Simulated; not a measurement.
# P4Ge2Zn2, HSE06: a self-consistent calculation at fixed positions

Program: an electronic-structure code (development build), plane waves with its own PAW datasets. The cell is a known structure type with other elements put in, at an estimated volume. It was generated, and needn't be a real material.

## Input

Lengths are in Å, energies in eV and positions fractional. Keys for the starting density, mixing and convergence are left out.

```yaml
crystal:
  lattice:
    - [0.0, 5.443333, 0.0]
    - [5.443333, 0.0, 0.0]
    - [2.721666, 2.721666, -5.35213]
  atoms:
    - { symbol: P, position: [0.375, 0.389, 0.75] }
    - { symbol: P, position: [0.611, 0.125, 0.25] }
    - { symbol: P, position: [0.875, 0.861, 0.75] }
    - { symbol: P, position: [0.139, 0.625, 0.25] }
    - { symbol: Ge, position: [0.5, 0.5, 0.0] }
    - { symbol: Ge, position: [0.25, 0.75, 0.5] }
    - { symbol: Zn, position: [0.0, 0.0, 0.0] }
    - { symbol: Zn, position: [0.75, 0.25, 0.5] }
kpoints:
  mp_grid: { grid: [2, 2, 2], shift: [0, 0, 0] }
magnetization:
  spin_polarized: false
scf:
  occupations: { method: fermi_dirac }
hamiltonian:
  pseudopotentials: { kind: paw }
  xc: hse06
basis:
  ecutwfc: 420
```

## Result

The hybrid ran on the mesh above. Its free energy and density were then corrected to a 4×4×4 mesh, by adding the change that a PBE run showed between the two meshes.

- Free energy: -18256.3415 eV per cell, -2282.0427 eV per atom (its zero depends on the PAW datasets)
- Valence electrons: 72
- k-points at the start of the run: 4
- Spin: not polarised

Electrons near each atom are the smooth valence density's integral over a sphere (radii in Å: P 1.39, Ge 1.40, Zn 1.40). The spheres may overlap, only waves up to 11 Å⁻¹ are summed, and the values aren't ionic charges.

| Atom | Electrons |
|---|---|
| P 1 | 4.71 |
| P 2 | 4.71 |
| P 3 | 4.71 |
| P 4 | 4.71 |
| Ge 5 | 13.30 |
| Ge 6 | 13.30 |
| Zn 7 | 11.49 |
| Zn 8 | 11.49 |

Long-wave Fourier components of the smooth valence density, as its integral over the cell times exp(-iG·r), in electrons:

| h k l | d, Å | Re | Im |
|---|---|---|---|
| 0 1 0 | 4.852 | -1.92 | 1.92 |
| 0 1 1 | 4.852 | -1.92 | -1.92 |
| 1 0 0 | 4.852 | -1.92 | -1.92 |
| 1 0 1 | 4.852 | -1.92 | 1.92 |
| 1 1 2 | 3.125 | 37.0 | -7.89 |
| 1 -1 1 | 3.125 | 37.0 | 7.89 |
| 1 -1 -1 | 3.125 | 37.0 | -7.89 |
| 1 1 0 | 3.125 | 37.0 | 7.89 |
| 0 1 2 | 2.984 | -0.88 | 0.88 |
| 1 0 2 | 2.984 | -0.88 | -0.88 |
| 0 1 -1 | 2.984 | -0.88 | -0.88 |
| 1 0 -1 | 2.984 | -0.88 | 0.88 |
| 0 2 1 | 2.722 | 28.6 | 0.00 |
| 2 0 1 | 2.722 | 28.6 | 0.00 |

This state isn't known to be the ground state.
